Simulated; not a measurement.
# Se8Cr2Nb3, r2SCAN: a self-consistent calculation at fixed positions

Program: an electronic-structure code (development build), plane waves with its own PAW datasets. The cell is a crystal's, with a point defect. It was generated, and needn't be a real material.

## Input

Lengths are in Å, energies in eV and positions fractional. Keys for the starting density, mixing and convergence are left out.

```yaml
crystal:
  lattice:
    - [-0.040281, 6.915969, -0.001246]
    - [3.959206, -1.75297, 5.416771]
    - [2.936144, 3.441375, -5.369863]
  atoms:
    - { symbol: Se, position: [0.348972, 0.27866, 0.962965] }
    - { symbol: Se, position: [0.809125, 0.276915, 0.987062] }
    - { symbol: Se, position: [0.162774, 0.725131, 0.01173] }
    - { symbol: Se, position: [0.708483, 0.718248, 0.998495] }
    - { symbol: Cr, position: [0.001737, 0.006843, 0.015055], spin: 3.0 }
    - { symbol: Cr, position: [0.514298, 0.028577, 0.025465], spin: 3.0 }
    - { symbol: Se, position: [0.174509, 0.828042, 0.551345] }
    - { symbol: Se, position: [0.683237, 0.7889, 0.540337] }
    - { symbol: Se, position: [0.286693, 0.202253, 0.465644] }
    - { symbol: Se, position: [0.821863, 0.163606, 0.441342] }
    - { symbol: Nb, position: [0.440886, 0.494273, 0.350142], spin: 1.0 }
    - { symbol: Nb, position: [0.967309, 0.505978, 0.314018], spin: 1.0 }
    - { symbol: Nb, position: [0.070514, 0.508981, 0.699825], spin: 1.0 }
kpoints:
  mp_grid: { grid: [3, 3, 3], shift: [0.5, 0.5, 0.5] }
magnetization:
  spin_polarized: true
scf:
  occupations: { method: methfessel_paxton, width: 0.2103 }
hamiltonian:
  pseudopotentials: { kind: paw }
  xc: r2scan
basis:
  ecutwfc: 500
```

## Result

- Free energy: -64288.5746 eV per cell, -4945.2750 eV per atom (its zero depends on the PAW datasets)
- Energy extrapolated to zero smearing: -64288.5757 eV per cell
- Valence electrons: 195
- k-points at the start of the run: 14
- Spin: collinear
- Total spin moment of the cell: about 6.9 μB

Electrons near each atom are the smooth valence density's integral over a sphere (radii in Å: Se 1.40, Cr 1.40, Nb 1.40). The spheres may overlap, only waves up to 11 Å⁻¹ are summed, and the values aren't ionic charges. The spin moments are the program's own, from other spheres that don't overlap.

| Atom | Electrons | Spin moment, μB |
|---|---|---|
| Se 1 | 15.11 | -0.07 |
| Se 2 | 15.34 | -0.05 |
| Se 3 | 15.38 | -0.06 |
| Se 4 | 15.16 | -0.10 |
| Cr 5 | 13.42 | 2.75 |
| Cr 6 | 13.26 | 2.92 |
| Se 7 | 15.20 | -0.03 |
| Se 8 | 15.20 | -0.08 |
| Se 9 | 15.51 | -0.02 |
| Se 10 | 15.09 | -0.07 |
| Nb 11 | 11.59 | 0.04 |
| Nb 12 | 11.27 | 0.47 |
| Nb 13 | 11.85 | 0.06 |

Long-wave Fourier components of the smooth valence density, as its integral over the cell times exp(-iG·r), in electrons:

| h k l | d, Å | Re | Im |
|---|---|---|---|
| 0 1 0 | 6.072 | 4.05 | -1.53 |
| 1 0 0 | 6.035 | 14.6 | -2.75 |
| 0 0 1 | 5.552 | 12.5 | -7.77 |
| 1 0 1 | 5.405 | 2.86 | 13.4 |
| 0 1 -1 | 5.389 | 17.4 | -6.64 |
| 1 -1 1 | 5.367 | -5.05 | -15.6 |
| 1 -1 0 | 4.340 | -1.63 | -1.74 |
| 1 1 0 | 4.223 | -7.61 | 12.1 |
| 1 -1 2 | 3.509 | 10.7 | 3.62 |
| 0 1 1 | 3.436 | -4.01 | -0.21 |
| 1 0 -1 | 3.418 | -7.66 | 3.24 |
| 1 1 1 | 3.371 | 0.50 | -1.11 |
| 1 1 -1 | 3.351 | 4.34 | 13.1 |
| 1 -2 1 | 3.343 | 6.78 | 5.31 |

This state isn't known to be the ground state.
